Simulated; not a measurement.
# CrF6Ni, r2SCAN +U: a self-consistent calculation at fixed positions

Program: an electronic-structure code (development build), plane waves with its own PAW datasets. The cell is a known structure type with other elements put in, then strained and with its atoms displaced. It was generated, and needn't be a real material.

## Input

Lengths are in Å, energies in eV and positions fractional. Keys for the starting density, mixing and convergence are left out.

```yaml
crystal:
  lattice:
    - [4.889774, 0.012083, 0.006994]
    - [-2.434422, 4.298052, 0.014712]
    - [-0.000957, -2.851299, 4.224239]
  atoms:
    - { symbol: Cr, position: [0.001199, 0.014791, 0.993562] }
    - { symbol: F, position: [0.228084, 0.856539, 0.717727] }
    - { symbol: F, position: [0.856322, 0.115719, 0.769727] }
    - { symbol: F, position: [0.647277, 0.53209, 0.782934] }
    - { symbol: F, position: [0.726953, 0.080938, 0.231688] }
    - { symbol: F, position: [0.129466, 0.867493, 0.247021] }
    - { symbol: F, position: [0.375767, 0.490435, 0.235198] }
    - { symbol: Ni, position: [0.507266, 0.990825, 0.509832] }
kpoints:
  mp_grid: { grid: [5, 5, 4], shift: [0.5, 0.0, 0.0] }
magnetization:
  spin_polarized: true
scf:
  occupations: { method: fermi_dirac }
hamiltonian:
  pseudopotentials: { kind: paw }
  xc: r2scan
  hubbard:
    projectors: all-electron-ortho-atomic
    sites:
      - { species: Cr, l: d, u_eff: 5.01 }
      - { species: Ni, l: d, u_eff: 3.23 }
basis:
  ecutwfc: 500
```

## Result

- Free energy: -14084.7046 eV per cell, -1760.5881 eV per atom (its zero depends on the PAW datasets)
- Energy extrapolated to zero smearing: -14084.6765 eV per cell
- Valence electrons: 74
- k-points at the start of the run: 51
- Spin: collinear
- Total spin moment of the cell: about 4.0 μB

Electrons near each atom are the smooth valence density's integral over a sphere (radii in Å: Cr 1.40, F 0.96, Ni 1.38). The spheres may overlap, only waves up to 11 Å⁻¹ are summed, and the values aren't ionic charges. The spin moments are the program's own, from other spheres that don't overlap.

| Atom | Electrons | Spin moment, μB |
|---|---|---|
| Cr 1 | 15.00 | 2.15 |
| F 2 | 6.80 | -0.06 |
| F 3 | 6.88 | -0.02 |
| F 4 | 6.80 | 0.02 |
| F 5 | 6.79 | -0.03 |
| F 6 | 6.73 | -0.07 |
| F 7 | 6.81 | 0.04 |
| Ni 8 | 18.52 | 1.23 |

Long-wave Fourier components of the smooth valence density, as the integral over the cell of the density times exp(-iG·r), in electrons:

| h k l | d, Å | Re | Im |
|---|---|---|---|
| 0 0 1 | 4.236 | -1.98 | 1.07 |
| 0 1 -1 | 4.066 | -4.84 | -3.68 |
| 1 0 0 | 4.048 | -4.33 | 1.54 |
| 1 -1 0 | 4.027 | -3.71 | 2.82 |
| 0 1 0 | 3.578 | 29.6 | 2.95 |
| 1 0 -1 | 3.528 | 29.3 | 0.78 |
| 1 -1 1 | 3.526 | 30.3 | 0.10 |
| 1 0 1 | 2.555 | 14.4 | 3.03 |
| 0 1 -2 | 2.546 | 14.0 | 0.95 |
| 1 -1 -1 | 2.545 | 17.7 | 1.54 |
| 1 1 -1 | 2.480 | 6.62 | -0.77 |
| 1 -2 1 | 2.469 | 8.03 | -0.40 |
| 2 -1 0 | 2.445 | 4.89 | -2.06 |
| 0 1 1 | 2.197 | -5.40 | -2.06 |

This state isn't known to be the ground state.
